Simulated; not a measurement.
# CdCa3O, r2SCANh: a self-consistent calculation at fixed positions

Program: an electronic-structure code (development build), plane waves with its own PAW datasets. The cell is a known structure type with other elements put in, then strained and with its atoms displaced. It was generated, and needn't be a real material.

## Input

Lengths are in Å, energies in eV and positions fractional. Keys for the starting density, mixing and convergence are left out.

```yaml
crystal:
  lattice:
    - [4.62753, 0.038175, 0.040792]
    - [0.038175, 4.683874, 0.106091]
    - [0.040792, 0.106091, 4.668873]
  atoms:
    - { symbol: Cd, position: [0.533324, 0.521208, 0.43652] }
    - { symbol: Ca, position: [0.518782, 0.940971, 0.958066] }
    - { symbol: Ca, position: [0.039931, 0.505833, 0.010705] }
    - { symbol: Ca, position: [0.995442, 0.009171, 0.487341] }
    - { symbol: O, position: [0.988189, 0.989044, 0.04093] }
kpoints:
  mp_grid: { grid: [2, 2, 2], shift: [0, 0, 0] }
magnetization:
  spin_polarized: false
scf:
  occupations: { method: gaussian, width: 0.0264 }
hamiltonian:
  pseudopotentials: { kind: paw }
  xc: r2scanh
basis:
  ecutwfc: 500
```

## Result

The hybrid ran on the mesh above. Its free energy and density were then corrected to a 4×4×4 mesh, by adding the change that an r2SCAN run showed between the two meshes.

- Free energy: -14304.4946 eV per cell, -2860.8989 eV per atom (its zero depends on the PAW datasets)
- Valence electrons: 56
- k-points at the start of the run: 8
- Spin: not polarised

Electrons near each atom are the smooth valence density's integral over a sphere (radii in Å: Cd 1.40, Ca 1.40, O 0.95). The spheres may overlap, only waves up to 11 Å⁻¹ are summed, and the values aren't ionic charges.

| Atom | Electrons |
|---|---|
| Cd 1 | 18.93 |
| Ca 2 | 8.62 |
| Ca 3 | 8.60 |
| Ca 4 | 8.67 |
| O 5 | 5.77 |

Long-wave Fourier components of the smooth valence density, as its integral over the cell times exp(-iG·r), in electrons:

| h k l | d, Å | Re | Im |
|---|---|---|---|
| 0 1 0 | 4.680 | -4.42 | 5.19 |
| 0 0 1 | 4.665 | -3.07 | -7.11 |
| 1 0 0 | 4.627 | -3.77 | 3.16 |
| 0 1 1 | 3.381 | 11.5 | 6.93 |
| 1 1 0 | 3.317 | 12.7 | -4.10 |
| 1 0 1 | 3.313 | 12.5 | -1.56 |
| 1 -1 0 | 3.264 | 13.8 | 3.52 |
| 1 0 -1 | 3.257 | 10.5 | -5.06 |
| 0 1 -1 | 3.232 | 10.8 | -4.38 |
| 1 1 1 | 2.761 | -22.8 | -2.22 |
| 1 -1 -1 | 2.699 | -20.7 | 11.0 |
| 1 -1 1 | 2.650 | -22.1 | -3.29 |
| 1 1 -1 | 2.648 | -19.9 | 11.6 |
| 0 2 0 | 2.340 | 26.5 | -0.20 |

This state isn't known to be the ground state.
